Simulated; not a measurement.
# As4Nb5Pd4, PBE: a self-consistent calculation at fixed positions

Program: an electronic-structure code (development build), plane waves with its own PAW datasets. The cell is strained, with displaced atoms. It was generated, and needn't be a real material.

## Input

Lengths are in Å, energies in eV and positions fractional. Keys for the starting density, mixing and convergence are left out.

```yaml
crystal:
  lattice:
    - [-0.078728, -0.021401, 3.819237]
    - [5.296436, -5.446019, 1.830552]
    - [5.367449, 5.438304, -2.04772]
  atoms:
    - { symbol: As, position: [0.226752, 0.82617, 0.301548] }
    - { symbol: As, position: [0.032495, 0.706652, 0.835221] }
    - { symbol: As, position: [0.734077, 0.194039, 0.684294] }
    - { symbol: As, position: [0.934585, 0.312361, 0.180604] }
    - { symbol: Nb, position: [0.358986, 0.937029, 0.687409] }
    - { symbol: Nb, position: [0.315259, 0.319887, 0.930725] }
    - { symbol: Nb, position: [0.632216, 0.062171, 0.314946] }
    - { symbol: Nb, position: [0.696628, 0.693153, 0.087395] }
    - { symbol: Pd, position: [0.09276, 0.301243, 0.512196] }
    - { symbol: Pd, position: [0.420906, 0.500093, 0.292624] }
    - { symbol: Pd, position: [0.873071, 0.698416, 0.478375] }
    - { symbol: Pd, position: [0.575625, 0.521992, 0.706761] }
    - { symbol: Nb, position: [0.039432, 0.987788, 0.001921] }
kpoints:
  mp_grid: { grid: [5, 3, 3], shift: [0.5, 0.5, 0.0] }
magnetization:
  spin_polarized: false
scf:
  occupations: { method: fermi_dirac }
  lower_state_search: "off"
hamiltonian:
  pseudopotentials: { kind: paw }
  xc: pbe
basis:
  ecutwfc: 420
```

## Result

- Free energy: -70083.0894 eV per cell, -5391.0069 eV per atom (its zero depends on the PAW datasets)
- Energy extrapolated to zero smearing: -70082.9696 eV per cell
- Valence electrons: 197
- k-points at the start of the run: 23
- Spin: not polarised

Electrons near each atom are the smooth valence density's integral over a sphere (radii in Å: As 1.40, Nb 1.40, Pd 1.40). The spheres may overlap, only waves up to 11 Å⁻¹ are summed, and the values aren't ionic charges.

| Atom | Electrons |
|---|---|
| As 1 | 14.62 |
| As 2 | 14.48 |
| As 3 | 14.47 |
| As 4 | 14.42 |
| Nb 5 | 11.15 |
| Nb 6 | 11.16 |
| Nb 7 | 11.23 |
| Nb 8 | 11.30 |
| Pd 9 | 17.49 |
| Pd 10 | 17.53 |
| Pd 11 | 17.43 |
| Pd 12 | 17.43 |
| Nb 13 | 11.42 |

Long-wave Fourier components of the smooth valence density, as its integral over the cell times exp(-iG·r), in electrons:

| h k l | d, Å | Re | Im |
|---|---|---|---|
| 0 1 0 | 7.614 | -17.8 | 3.46 |
| 0 0 1 | 7.601 | -16.2 | -3.33 |
| 0 1 -1 | 5.431 | 3.14 | 2.38 |
| 0 1 1 | 5.329 | 9.67 | 2.97 |
| 0 2 0 | 3.807 | -19.6 | 2.67 |
| 0 0 2 | 3.800 | -20.4 | 0.14 |
| 1 0 -1 | 3.641 | 9.03 | -1.76 |
| 1 1 -1 | 3.613 | 12.3 | 2.98 |
| 1 0 0 | 3.588 | 9.97 | 2.14 |
| 1 1 0 | 3.547 | 11.5 | -3.13 |
| 0 2 -1 | 3.430 | -8.32 | 5.36 |
| 0 1 -2 | 3.426 | 24.3 | -2.17 |
| 0 2 1 | 3.378 | 18.1 | 1.94 |
| 0 1 2 | 3.375 | -12.4 | -1.53 |

This state isn't known to be the ground state.
